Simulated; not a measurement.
# SrVO3, PBE +U: a self-consistent calculation at fixed positions

Program: an electronic-structure code (development build), plane waves with its own PAW datasets. The cell is strained, with displaced atoms. It was generated, and needn't be a real material.

## Input

Lengths are in Å, energies in eV and positions fractional. Keys for the starting density, mixing and convergence are left out.

```yaml
crystal:
  lattice:
    - [3.733338, 0.000536, 0.004508]
    - [0.000536, 3.745543, 0.018089]
    - [0.004508, 0.018089, 3.733321]
  atoms:
    - { symbol: Sr, position: [0.506532, 0.502297, 0.523212] }
    - { symbol: V, position: [0.001311, 0.001852, 0.005421] }
    - { symbol: O, position: [0.491781, 0.011263, 0.001063] }
    - { symbol: O, position: [0.983471, 0.504382, 0.008451] }
    - { symbol: O, position: [0.987953, 0.996766, 0.501403] }
kpoints:
  mp_grid: { grid: [5, 5, 5], shift: [0.5, 0.5, 0.5] }
magnetization:
  spin_polarized: true
scf:
  occupations: { method: fermi_dirac }
hamiltonian:
  pseudopotentials: { kind: paw }
  xc: pbe
  hubbard:
    projectors: all-electron-ortho-atomic
    sites: [{ species: V, l: d, u_eff: 4.12 }]
basis:
  ecutwfc: 420
```

## Result

- Free energy: -8160.6846 eV per cell, -1632.1369 eV per atom (its zero depends on the PAW datasets)
- Energy extrapolated to zero smearing: -8160.6751 eV per cell
- Valence electrons: 41
- k-points at the start of the run: 63
- Spin: collinear
- Total spin moment of the cell: about 1.0 μB

Electrons near each atom are the smooth valence density's integral over a sphere (radii in Å: Sr 1.40, V 1.40, O 0.95). The spheres may overlap, only waves up to 11 Å⁻¹ are summed, and the values aren't ionic charges. The spin moments are the program's own, from other spheres that don't overlap.

| Atom | Electrons | Spin moment, μB |
|---|---|---|
| Sr 1 | 8.19 | 0.00 |
| V 2 | 14.05 | 0.79 |
| O 3 | 5.83 | -0.02 |
| O 4 | 5.83 | -0.02 |
| O 5 | 5.83 | -0.02 |

Eigenvalues of the Hubbard occupation matrices (spin up; spin down):

- V 2 3d: 0.27 0.28 0.33 0.34 0.94; 0.14 0.17 0.18 0.30 0.30

Long-wave Fourier components of the smooth valence density, as its integral over the cell times exp(-iG·r), in electrons:

| h k l | d, Å | Re | Im |
|---|---|---|---|
| 0 1 0 | 3.745 | 8.51 | -0.14 |
| 1 0 0 | 3.733 | 8.50 | 0.81 |
| 0 0 1 | 3.733 | 8.57 | 0.28 |
| 0 1 1 | 2.657 | 7.24 | -1.01 |
| 1 1 0 | 2.644 | 7.25 | -0.21 |
| 1 -1 0 | 2.644 | 7.22 | -0.92 |
| 1 0 1 | 2.643 | 7.09 | -1.31 |
| 1 0 -1 | 2.637 | 7.19 | 0.66 |
| 0 1 -1 | 2.631 | 7.08 | 0.19 |
| 1 1 1 | 2.167 | -6.73 | -0.08 |
| 1 -1 -1 | 2.163 | -6.65 | -1.38 |
| 1 -1 1 | 2.152 | -6.72 | -0.55 |
| 1 1 -1 | 2.149 | -6.63 | -0.91 |
| 0 2 0 | 1.873 | 15.4 | -0.61 |

This state isn't known to be the ground state.
